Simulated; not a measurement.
# In2LiRu, r2SCAN: a self-consistent calculation at fixed positions

Program: an electronic-structure code (development build), plane waves with its own PAW datasets. The cell is disordered. It was generated, and needn't be a real material.

## Input

Lengths are in Å, energies in eV and positions fractional. Keys for the starting density, mixing and convergence are left out.

```yaml
crystal:
  lattice:
    - [3.810375, 0.009817, -0.630247]
    - [-0.64399, 4.135314, 0.295552]
    - [0.702912, -0.479735, 4.323762]
  atoms:
    - { symbol: In, position: [0.344759, 0.810092, 0.262163] }
    - { symbol: In, position: [0.436384, 0.438067, 0.766072] }
    - { symbol: Li, position: [0.918022, 0.939441, 0.84435] }
    - { symbol: Ru, position: [0.906021, 0.26785, 0.363395] }
kpoints:
  mp_grid: { grid: [5, 4, 4], shift: [0.0, 0.5, 0.0] }
magnetization:
  spin_polarized: false
scf:
  occupations: { method: fermi_dirac }
  lower_state_search: "off"
hamiltonian:
  pseudopotentials: { kind: paw }
  xc: r2scan
basis:
  ecutwfc: 500
```

## Result

- Free energy: -17318.5642 eV per cell, -4329.6411 eV per atom (its zero depends on the PAW datasets)
- Energy extrapolated to zero smearing: -17318.5181 eV per cell
- Valence electrons: 45
- k-points at the start of the run: 40
- Spin: not polarised

Electrons near each atom are the smooth valence density's integral over a sphere (radii in Å: In 1.40, Li 1.40, Ru 1.40). The spheres may overlap, only waves up to 11 Å⁻¹ are summed, and the values aren't ionic charges.

| Atom | Electrons |
|---|---|
| In 1 | 11.69 |
| In 2 | 11.65 |
| Li 3 | 3.06 |
| Ru 4 | 15.16 |

Long-wave Fourier components of the smooth valence density, as its integral over the cell times exp(-iG·r), in electrons:

| h k l | d, Å | Re | Im |
|---|---|---|---|
| 0 0 1 | 4.398 | -6.74 | -7.64 |
| 0 1 0 | 4.133 | -4.57 | -6.10 |
| 1 0 0 | 3.812 | -1.79 | -3.43 |
| 0 1 -1 | 3.113 | -1.34 | 13.9 |
| 1 -1 0 | 3.058 | -4.33 | 9.63 |
| 0 1 1 | 2.920 | 2.74 | -1.56 |
| 1 0 -1 | 2.900 | -4.57 | 4.45 |
| 1 0 1 | 2.862 | -4.63 | -9.79 |
| 1 1 0 | 2.601 | 13.2 | -6.83 |
| 1 -1 1 | 2.555 | 11.3 | 14.0 |
| 1 -1 -1 | 2.469 | -0.28 | -21.2 |
| 1 1 -1 | 2.289 | 13.0 | 6.36 |
| 0 0 2 | 2.199 | -12.1 | 9.87 |
| 1 1 1 | 2.192 | -14.9 | 4.51 |

This state isn't known to be the ground state.
